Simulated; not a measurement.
# Tb2C2O6, PBE +U: a self-consistent calculation at fixed positions

Program: an electronic-structure code (development build), plane waves with its own PAW datasets. The cell is a known structure type with other elements put in, at an estimated volume. It was generated, and needn't be a real material.

## Input

Lengths are in Å, energies in eV and positions fractional. Keys for the starting density, mixing and convergence are left out.

```yaml
crystal:
  lattice:
    - [2.48970827, 4.31229975, 0.0]
    - [-2.48970827, 4.31229975, 0.0]
    - [0.0, -2.87486286, 5.74627299]
  atoms:
    - { symbol: Tb, position: [0.0, 0.0, 0.0] }
    - { symbol: Tb, position: [0.5, 0.5, 0.5] }
    - { symbol: C, position: [0.25, 0.25, 0.75] }
    - { symbol: C, position: [0.75, 0.75, 0.25] }
    - { symbol: O, position: [0.512, 0.988, 0.75] }
    - { symbol: O, position: [0.25, 0.512, 0.75] }
    - { symbol: O, position: [0.988, 0.25, 0.75] }
    - { symbol: O, position: [0.488, 0.012, 0.25] }
    - { symbol: O, position: [0.75, 0.488, 0.25] }
    - { symbol: O, position: [0.012, 0.75, 0.25] }
kpoints:
  mp_grid: { grid: [4, 4, 3], shift: [0.5, 0.5, 0.5] }
magnetization:
  spin_polarized: true
scf:
  occupations: { method: cold, width: 0.1428 }
hamiltonian:
  pseudopotentials: { kind: paw }
  xc: pbe
  hubbard:
    projectors: all-electron-ortho-atomic
    sites:
      - { species: Tb, l: f, u_eff: 5.2 }
      - { species: O, l: p, u_eff: 5.09 }
basis:
  ecutwfc: 420
```

## Result

- Free energy: -23784.6269 eV per cell, -2378.4627 eV per atom (its zero depends on the PAW datasets)
- Energy extrapolated to zero smearing: -23784.6243 eV per cell
- Valence electrons: 82
- k-points at the start of the run: 24 (the crystal's symmetry wasn't imposed)
- Spin: collinear
- Total spin moment of the cell: about 10.0 μB

Electrons near each atom are the smooth valence density's integral over a sphere (radii in Å: Tb 1.40, C 1.06, O 0.95). The spheres may overlap, only waves up to 11 Å⁻¹ are summed, and the values aren't ionic charges. The spin moments are the program's own, from other spheres that don't overlap.

| Atom | Electrons | Spin moment, μB |
|---|---|---|
| Tb 1 | 16.85 | 5.37 |
| Tb 2 | 16.85 | 5.37 |
| C 3 | 5.77 | -0.13 |
| C 4 | 5.77 | -0.13 |
| O 5 | 6.04 | -0.02 |
| O 6 | 6.04 | -0.02 |
| O 7 | 6.04 | -0.02 |
| O 8 | 6.04 | -0.02 |
| O 9 | 6.04 | -0.02 |
| O 10 | 6.04 | -0.02 |

Long-wave Fourier components of the smooth valence density, as its integral over the cell times exp(-iG·r), in electrons:

| h k l | d, Å | Re | Im |
|---|---|---|---|
| 1 1 0 | 3.857 | 13.6 | 0.00 |
| 0 1 -1 | 3.857 | 13.6 | 0.00 |
| 1 0 -1 | 3.857 | 13.6 | 0.00 |
| 0 1 1 | 3.048 | 35.4 | 0.00 |
| 1 0 1 | 3.048 | 35.4 | 0.00 |
| 1 1 -2 | 3.048 | 35.4 | 0.00 |
| 0 0 2 | 2.873 | -7.72 | 0.00 |
| 1 -1 0 | 2.490 | 14.1 | 0.00 |
| 1 2 -1 | 2.490 | 14.1 | 0.00 |
| 2 1 -1 | 2.490 | 14.1 | 0.00 |
| 1 -1 1 | 2.284 | -15.7 | 0.00 |
| 1 -1 -1 | 2.284 | 15.7 | 0.00 |
| 1 2 0 | 2.284 | -15.7 | 0.00 |
| 2 1 0 | 2.284 | 15.7 | 0.00 |

This state isn't known to be the ground state. An open f shell has many self-consistent states, and a run often ends in a higher one.
